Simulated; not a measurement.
# Pt2Sn4, LDA with spin-orbit coupling: a self-consistent calculation at fixed positions

Program: an electronic-structure code (development build), plane waves with its own PAW datasets. The cell is strained, with displaced atoms. It was generated, and needn't be a real material.

## Input

Lengths are in Å, energies in eV and positions fractional. Keys for the starting density, mixing and convergence are left out.

```yaml
crystal:
  lattice:
    - [-6.597154, 3.260513, 3.262171]
    - [3.322269, 0.033848, 3.275707]
    - [3.334261, 3.310026, 0.021856]
  atoms:
    - { symbol: Pt, position: [0.990592, 0.026526, 0.016448] }
    - { symbol: Pt, position: [0.496338, 0.50045, 0.496563] }
    - { symbol: Sn, position: [0.117377, 0.396543, 0.352894] }
    - { symbol: Sn, position: [0.618255, 0.891517, 0.866649] }
    - { symbol: Sn, position: [0.366764, 0.166422, 0.082427] }
    - { symbol: Sn, position: [0.873336, 0.624472, 0.642644] }
kpoints:
  mp_grid: { grid: [3, 5, 5], shift: [0.0, 0.0, 0.5] }
magnetization:
  noncollinear: true
  spin_orbit: true
scf:
  occupations: { method: methfessel_paxton, width: 0.0133 }
hamiltonian:
  pseudopotentials: { kind: paw_fr }
  xc: lda
basis:
  ecutwfc: 420
```

## Result

- Free energy: -48085.1525 eV per cell, -8014.1921 eV per atom (its zero depends on the PAW datasets)
- Energy extrapolated to zero smearing: -48085.1525 eV per cell
- Valence electrons: 92
- k-points at the start of the run: 38
- Spin: spinor wavefunctions, with every site's spin moment under 0.01 μB

Electrons near each atom are the smooth valence density's integral over a sphere (radii in Å: Pt 1.40, Sn 1.40). The spheres may overlap, only waves up to 11 Å⁻¹ are summed, and the values aren't ionic charges.

| Atom | Electrons |
|---|---|
| Pt 1 | 17.04 |
| Pt 2 | 17.01 |
| Sn 3 | 12.25 |
| Sn 4 | 12.25 |
| Sn 5 | 12.24 |
| Sn 6 | 12.26 |

Long-wave Fourier components of the smooth valence density, as its integral over the cell times exp(-iG·r), in electrons:

| h k l | d, Å | Re | Im |
|---|---|---|---|
| 1 0 0 | 7.572 | 0.40 | 0.30 |
| 1 -1 -1 | 4.011 | -1.56 | 4.06 |
| 0 0 1 | 3.970 | 3.00 | 0.62 |
| 0 1 0 | 3.940 | -2.42 | -3.52 |
| 0 1 1 | 3.831 | 25.3 | -3.23 |
| 1 0 -1 | 3.797 | 26.0 | 2.41 |
| 2 0 0 | 3.786 | 26.5 | 2.16 |
| 1 -1 0 | 3.779 | 25.6 | 3.45 |
| 2 -1 -1 | 3.313 | -12.3 | 0.81 |
| 1 0 1 | 3.289 | -10.9 | -4.32 |
| 1 1 0 | 3.267 | -11.3 | 1.96 |
| 1 1 1 | 3.029 | -1.51 | -3.33 |
| 2 0 -1 | 3.013 | 1.91 | 3.35 |
| 2 -1 0 | 3.008 | -2.30 | 0.43 |

This state isn't known to be the ground state.
